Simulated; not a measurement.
# SnLi2Au, PBE: a self-consistent calculation at fixed positions

Program: an electronic-structure code (development build), plane waves with its own PAW datasets. The cell is a known structure type with other elements put in, then strained and with its atoms displaced. It was generated, and needn't be a real material.

## Input

Lengths are in Å, energies in eV and positions fractional. Keys for the starting density, mixing and convergence are left out.

```yaml
crystal:
  lattice:
    - [0.002048, 3.164715, 3.154409]
    - [3.177813, -0.002527, 3.158984]
    - [3.170434, 3.16191, 0.004853]
  atoms:
    - { symbol: Sn, position: [0.992949, 0.978139, 0.018017] }
    - { symbol: Li, position: [0.244089, 0.27974, 0.237647] }
    - { symbol: Au, position: [0.759443, 0.729742, 0.757433] }
    - { symbol: Li, position: [0.501677, 0.506618, 0.499241] }
kpoints:
  mp_grid: { grid: [5, 5, 5], shift: [0.0, 0.5, 0.5] }
magnetization:
  spin_polarized: false
scf:
  occupations: { method: fermi_dirac, width: 0.0138 }
  lower_state_search: "off"
hamiltonian:
  pseudopotentials: { kind: paw }
  xc: pbe
basis:
  ecutwfc: 420
```

## Result

- Free energy: -19584.8087 eV per cell, -4896.2022 eV per atom (its zero depends on the PAW datasets)
- Energy extrapolated to zero smearing: -19584.8080 eV per cell
- Valence electrons: 39
- k-points at the start of the run: 63
- Spin: not polarised

Electrons near each atom are the smooth valence density's integral over a sphere (radii in Å: Sn 1.40, Li 1.40, Au 1.40). The spheres may overlap, only waves up to 11 Å⁻¹ are summed, and the values aren't ionic charges.

| Atom | Electrons |
|---|---|
| Sn 1 | 12.44 |
| Li 2 | 2.89 |
| Au 3 | 18.00 |
| Li 4 | 2.89 |

Long-wave Fourier components of the smooth valence density, as the integral over the cell of the density times exp(-iG·r), in electrons:

| h k l | d, Å | Re | Im |
|---|---|---|---|
| 0 1 0 | 3.659 | 5.18 | 12.9 |
| 1 1 1 | 3.655 | 7.82 | -10.8 |
| 1 0 0 | 3.652 | 8.27 | 11.9 |
| 0 0 1 | 3.648 | 8.13 | 10.4 |
| 0 1 1 | 3.173 | -3.66 | -0.64 |
| 1 0 1 | 3.165 | -3.63 | 0.47 |
| 1 1 0 | 3.154 | -3.77 | 0.90 |
| 1 -1 0 | 2.243 | 17.3 | -1.71 |
| 1 2 1 | 2.240 | 17.2 | 1.91 |
| 1 1 2 | 2.239 | 17.4 | -0.54 |
| 2 1 1 | 2.234 | 17.4 | 0.21 |
| 0 1 -1 | 2.234 | 17.1 | 2.44 |
| 1 0 -1 | 2.234 | 17.3 | 0.74 |
| 0 2 1 | 1.914 | 5.13 | -4.03 |

This state isn't known to be the ground state.
